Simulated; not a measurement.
# CuGeFe3, a composed functional: a self-consistent calculation at fixed positions

Program: an electronic-structure code (development build), plane waves with its own PAW datasets. The cell is a known structure type with other elements put in, at an estimated volume. It was generated, and needn't be a real material.

## Input

Lengths are in Å, energies in eV and positions fractional. Keys for the starting density, mixing and convergence are left out.

```yaml
crystal:
  lattice:
    - [4.08238743, 0.0, 0.0]
    - [0.0, 4.08238743, 0.0]
    - [0.0, 0.0, 4.08238743]
  atoms:
    - { symbol: Cu, position: [0.0, 0.0, 0.0] }
    - { symbol: Ge, position: [0.5, 0.5, 0.5] }
    - { symbol: Fe, position: [0.0, 0.5, 0.5] }
    - { symbol: Fe, position: [0.5, 0.0, 0.5] }
    - { symbol: Fe, position: [0.5, 0.5, 0.0] }
kpoints:
  mp_grid: { grid: [5, 5, 5], shift: [0.0, 0.0, 0.0] }
magnetization:
  spin_polarized: false
scf:
  occupations: { method: tetrahedron }
  lower_state_search: "off"
hamiltonian:
  pseudopotentials: { kind: paw }
  xc: { exchange: { rpw86: 0.43, rpbe: 0.57 }, correlation: pbe }
basis:
  ecutwfc: 420
```

## Result

- Free energy: -24426.3199 eV per cell, -4885.2640 eV per atom (its zero depends on the PAW datasets)
- Valence electrons: 81
- k-points at the start of the run: 10
- Spin: not polarised

Electrons near each atom are the smooth valence density's integral over a sphere (radii in Å: Cu 1.40, Ge 1.40, Fe 1.40). The spheres may overlap, only waves up to 11 Å⁻¹ are summed, and the values aren't ionic charges.

| Atom | Electrons |
|---|---|
| Cu 1 | 18.21 |
| Ge 2 | 15.36 |
| Fe 3 | 16.10 |
| Fe 4 | 16.10 |
| Fe 5 | 16.10 |

Long-wave Fourier components of the smooth valence density, as its integral over the cell times exp(-iG·r), in electrons:

| h k l | d, Å | Re | Im |
|---|---|---|---|
| 0 0 1 | 4.082 | -8.15 | 0.00 |
| 0 1 0 | 4.082 | -8.15 | 0.00 |
| 1 0 0 | 4.082 | -8.15 | 0.00 |
| 0 1 1 | 2.887 | 12.6 | 0.00 |
| 0 1 -1 | 2.887 | 12.6 | 0.00 |
| 1 0 1 | 2.887 | 12.6 | 0.00 |
| 1 0 -1 | 2.887 | 12.6 | 0.00 |
| 1 1 0 | 2.887 | 12.6 | 0.00 |
| 1 -1 0 | 2.887 | 12.6 | 0.00 |
| 1 1 1 | 2.357 | 33.5 | 0.00 |
| 1 1 -1 | 2.357 | 33.5 | 0.00 |
| 1 -1 1 | 2.357 | 33.5 | 0.00 |
| 1 -1 -1 | 2.357 | 33.5 | 0.00 |
| 0 0 2 | 2.041 | 44.6 | 0.00 |

This state isn't known to be the ground state.
